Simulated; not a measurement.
# ScV2O8K3, PBE: a self-consistent calculation at fixed positions

Program: an electronic-structure code (development build), plane waves with its own PAW datasets. The cell is strained, with displaced atoms. It was generated, and needn't be a real material.

## Input

Lengths are in Å, energies in eV and positions fractional. Keys for the starting density, mixing and convergence are left out.

```yaml
crystal:
  lattice:
    - [5.82151342, 0.02818898, -0.03837687]
    - [-2.88634433, 4.98678035, -0.0046897]
    - [-0.04976782, -0.03575597, 7.5050598]
  atoms:
    - { symbol: Sc, position: [0.98787569, 0.00576266, 0.49609] }
    - { symbol: V, position: [0.66750584, 0.34716861, 0.73836475] }
    - { symbol: V, position: [0.3713381, 0.70569366, 0.24837287] }
    - { symbol: O, position: [0.66902166, 0.32455795, 0.97498837] }
    - { symbol: O, position: [0.35297147, 0.67598358, 0.0375906] }
    - { symbol: O, position: [0.3429425, 0.16748892, 0.68041928] }
    - { symbol: O, position: [0.82530388, 0.1390253, 0.66255891] }
    - { symbol: O, position: [0.82215814, 0.65393101, 0.67557181] }
    - { symbol: O, position: [0.18463775, 0.35954308, 0.31888706] }
    - { symbol: O, position: [0.17040853, 0.81835881, 0.34177059] }
    - { symbol: O, position: [0.6682113, 0.82821523, 0.32735708] }
    - { symbol: K, position: [0.66661091, 0.31085467, 0.31199305] }
    - { symbol: K, position: [0.34133662, 0.66570576, 0.69483811] }
    - { symbol: K, position: [0.01639868, 0.03444367, 0.99061573] }
kpoints:
  mp_grid: { grid: [4, 4, 3], shift: [0.0, 0.0, 0.0] }
magnetization:
  spin_polarized: false
scf:
  occupations: { method: fermi_dirac }
  lower_state_search: "off"
hamiltonian:
  pseudopotentials: { kind: paw }
  xc: pbe
basis:
  ecutwfc: 420
```

## Result

- Free energy: -17127.8168 eV per cell, -1223.4155 eV per atom (its zero depends on the PAW datasets)
- Energy extrapolated to zero smearing: -17127.8168 eV per cell
- Valence electrons: 112
- k-points at the start of the run: 26
- Spin: not polarised

Electrons near each atom are the smooth valence density's integral over a sphere (radii in Å: Sc 1.40, V 1.40, O 0.95, K 1.40). The spheres may overlap, only waves up to 11 Å⁻¹ are summed, and the values aren't ionic charges.

| Atom | Electrons |
|---|---|
| Sc 1 | 9.93 |
| V 2 | 14.59 |
| V 3 | 15.35 |
| O 4 | 5.58 |
| O 5 | 5.78 |
| O 6 | 5.73 |
| O 7 | 5.69 |
| O 8 | 5.82 |
| O 9 | 5.66 |
| O 10 | 5.71 |
| O 11 | 5.87 |
| K 12 | 7.89 |
| K 13 | 7.88 |
| K 14 | 7.81 |

Long-wave Fourier components of the smooth valence density, as its integral over the cell times exp(-iG·r), in electrons:

| h k l | d, Å | Re | Im |
|---|---|---|---|
| 0 0 1 | 7.504 | -13.2 | -0.07 |
| 1 0 0 | 5.052 | -6.38 | 2.17 |
| 1 -1 0 | 5.010 | -2.31 | 2.99 |
| 0 1 0 | 5.000 | -0.23 | 0.30 |
| 1 0 -1 | 4.223 | 9.18 | -3.85 |
| 0 1 -1 | 4.179 | -23.2 | 0.67 |
| 1 -1 -1 | 4.179 | -23.5 | -2.11 |
| 1 0 1 | 4.160 | -22.1 | -0.19 |
| 1 -1 1 | 4.154 | 12.3 | 3.16 |
| 0 1 1 | 4.143 | 10.5 | -2.77 |
| 0 0 2 | 3.752 | -21.6 | -0.57 |
| 1 0 -2 | 3.036 | 19.3 | -2.32 |
| 0 1 -2 | 3.015 | 15.3 | -3.87 |
| 1 -1 -2 | 3.013 | 12.8 | 0.52 |

This state isn't known to be the ground state.
